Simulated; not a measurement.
# P4Cr2, PBE0: a self-consistent calculation at fixed positions

Program: an electronic-structure code (development build), plane waves with its own PAW datasets. The cell matches entry 2107004 of the Crystallography Open Database, at 1.007 times its volume per atom.

## Input

Lengths are in Å, energies in eV and positions fractional. Keys for the starting density, mixing and convergence are left out.

```yaml
crystal:
  lattice:
    - [4.11592522, 1.52048181, 0.0]
    - [4.11592522, -1.52048181, 0.0]
    - [3.5000048, 0.0, -6.19379342]
  atoms:
    - { symbol: P, position: [0.6017, 0.6017, 0.5995] }
    - { symbol: P, position: [0.3983, 0.3983, 0.4005] }
    - { symbol: P, position: [0.1437, 0.1437, 0.9712] }
    - { symbol: P, position: [0.8563, 0.8563, 0.0288] }
    - { symbol: Cr, position: [0.8426, 0.8426, 0.7042], spin: 3.0 }
    - { symbol: Cr, position: [0.1574, 0.1574, 0.2958], spin: 3.0 }
kpoints:
  mp_grid: { grid: [6, 6, 3], shift: [0, 0, 0] }
magnetization:
  spin_polarized: true
scf:
  occupations: { method: gaussian, width: 0.022 }
hamiltonian:
  pseudopotentials: { kind: paw }
  xc: pbe0
total_charge: -2
basis:
  ecutwfc: 420
```

## Result

- Free energy: -9750.5695 eV per cell, -1625.0949 eV per atom (its zero depends on the PAW datasets)
- Energy extrapolated to zero smearing: -9750.5694 eV per cell
- Valence electrons: 50
- k-points at the start of the run: 34
- Spin: collinear
- Total spin moment of the cell: about 0.1 μB

Electrons near each atom are the smooth valence density's integral over a sphere (radii in Å: P 1.39, Cr 1.40). The spheres may overlap, only waves up to 11 Å⁻¹ are summed, and the values aren't ionic charges. The spin moments are the program's own, from other spheres that don't overlap.

| Atom | Electrons | Spin moment, μB |
|---|---|---|
| P 1 | 5.14 | -0.02 |
| P 2 | 5.14 | 0.01 |
| P 3 | 5.32 | 0.01 |
| P 4 | 5.32 | -0.01 |
| Cr 5 | 14.40 | 1.56 |
| Cr 6 | 14.40 | -1.43 |

Long-wave Fourier components of the smooth valence density, as its integral over the cell times exp(-iG·r), in electrons:

| h k l | d, Å | Re | Im |
|---|---|---|---|
| 0 0 1 | 6.194 | -5.82 | 0.00 |
| 1 1 1 | 4.096 | -15.6 | 0.00 |
| 1 1 0 | 3.583 | -8.08 | 0.00 |
| 1 1 2 | 3.271 | 13.7 | 0.00 |
| 0 0 2 | 3.097 | -11.6 | -0.01 |
| 0 1 0 | 2.799 | 9.39 | 0.00 |
| 1 0 0 | 2.799 | 9.39 | 0.00 |
| 0 1 1 | 2.758 | -14.0 | 0.00 |
| 1 0 1 | 2.758 | -14.0 | 0.00 |
| 1 1 -1 | 2.597 | 14.0 | 0.00 |
| 0 1 -1 | 2.385 | 12.9 | 0.00 |
| 1 0 -1 | 2.385 | 12.9 | 0.00 |
| 1 1 3 | 2.360 | 7.04 | -0.01 |
| 0 1 2 | 2.309 | 1.70 | 0.00 |

This state isn't known to be the ground state.
